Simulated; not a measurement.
# Y2V2O8, PBE: a self-consistent calculation at fixed positions

Program: an electronic-structure code (development build), plane waves with its own PAW datasets. The cell matches entry 9011137 of the Crystallography Open Database, at 0.990 times its volume per atom.

## Input

Lengths are in Å, energies in eV and positions fractional. Keys for the starting density, mixing and convergence are left out.

```yaml
crystal:
  lattice:
    - [-3.54751936, 3.54751936, 3.13347602]
    - [3.54751936, -3.54751936, 3.13347602]
    - [3.54751936, 3.54751936, -3.13347602]
  atoms:
    - { symbol: "Y", position: [0.875, 0.125, 0.75], spin: 0.0 }
    - { symbol: "Y", position: [0.125, 0.875, 0.25], spin: 0.0 }
    - { symbol: V, position: [0.625, 0.375, 0.25], spin: 2.0 }
    - { symbol: V, position: [0.375, 0.625, 0.75], spin: 2.0 }
    - { symbol: O, position: [0.6353, 0.2001, 0.4352], spin: 0.0 }
    - { symbol: O, position: [0.2001, 0.2649, 0.5648], spin: 0.0 }
    - { symbol: O, position: [0.2649, 0.2001, 0.0648], spin: 0.0 }
    - { symbol: O, position: [0.2001, 0.6353, 0.9352], spin: 0.0 }
    - { symbol: O, position: [0.3647, 0.7999, 0.5648], spin: 0.0 }
    - { symbol: O, position: [0.7999, 0.3647, 0.0648], spin: 0.0 }
    - { symbol: O, position: [0.7351, 0.7999, 0.9352], spin: 0.0 }
    - { symbol: O, position: [0.7999, 0.7351, 0.4352], spin: 0.0 }
kpoints:
  mp_grid: { grid: [4, 4, 4], shift: [0.5, 0.5, 0.5] }
magnetization:
  spin_polarized: true
scf:
  occupations: { method: fermi_dirac }
hamiltonian:
  pseudopotentials: { kind: paw }
  xc: pbe
basis:
  ecutwfc: 420
```

## Result

- Free energy: -18078.4025 eV per cell, -1506.5335 eV per atom (its zero depends on the PAW datasets)
- Energy extrapolated to zero smearing: -18078.4025 eV per cell
- Valence electrons: 96
- k-points at the start of the run: 11
- Spin: collinear, with every site's spin moment under 0.01 μB

Electrons near each atom are the smooth valence density's integral over a sphere (radii in Å: Y 1.40, V 1.40, O 0.95). The spheres may overlap, only waves up to 11 Å⁻¹ are summed, and the values aren't ionic charges.

| Atom | Electrons |
|---|---|
| Y 1 | 8.94 |
| Y 2 | 8.94 |
| V 3 | 14.85 |
| V 4 | 14.85 |
| O 5 | 5.75 |
| O 6 | 5.75 |
| O 7 | 5.75 |
| O 8 | 5.75 |
| O 9 | 5.75 |
| O 10 | 5.75 |
| O 11 | 5.75 |
| O 12 | 5.75 |

Long-wave Fourier components of the smooth valence density, as its integral over the cell times exp(-iG·r), in electrons:

| h k l | d, Å | Re | Im |
|---|---|---|---|
| 0 1 0 | 4.697 | -5.31 | 0.00 |
| 0 1 -1 | 4.697 | 5.31 | 0.00 |
| 1 0 0 | 4.697 | -5.31 | 0.00 |
| 1 0 -1 | 4.697 | -5.31 | 0.00 |
| 1 -1 1 | 3.547 | -36.6 | 0.00 |
| 1 -1 -1 | 3.547 | 36.6 | 0.00 |
| 0 1 1 | 2.831 | -14.3 | 0.00 |
| 0 1 -2 | 2.831 | 14.3 | 0.00 |
| 1 0 1 | 2.831 | 14.3 | 0.00 |
| 1 0 -2 | 2.831 | 14.3 | 0.00 |
| 1 -2 0 | 2.831 | 14.3 | 0.00 |
| 1 -2 1 | 2.831 | 14.3 | 0.00 |
| 2 -1 0 | 2.831 | 14.3 | 0.00 |
| 2 -1 -1 | 2.831 | -14.3 | 0.00 |

This state isn't known to be the ground state.
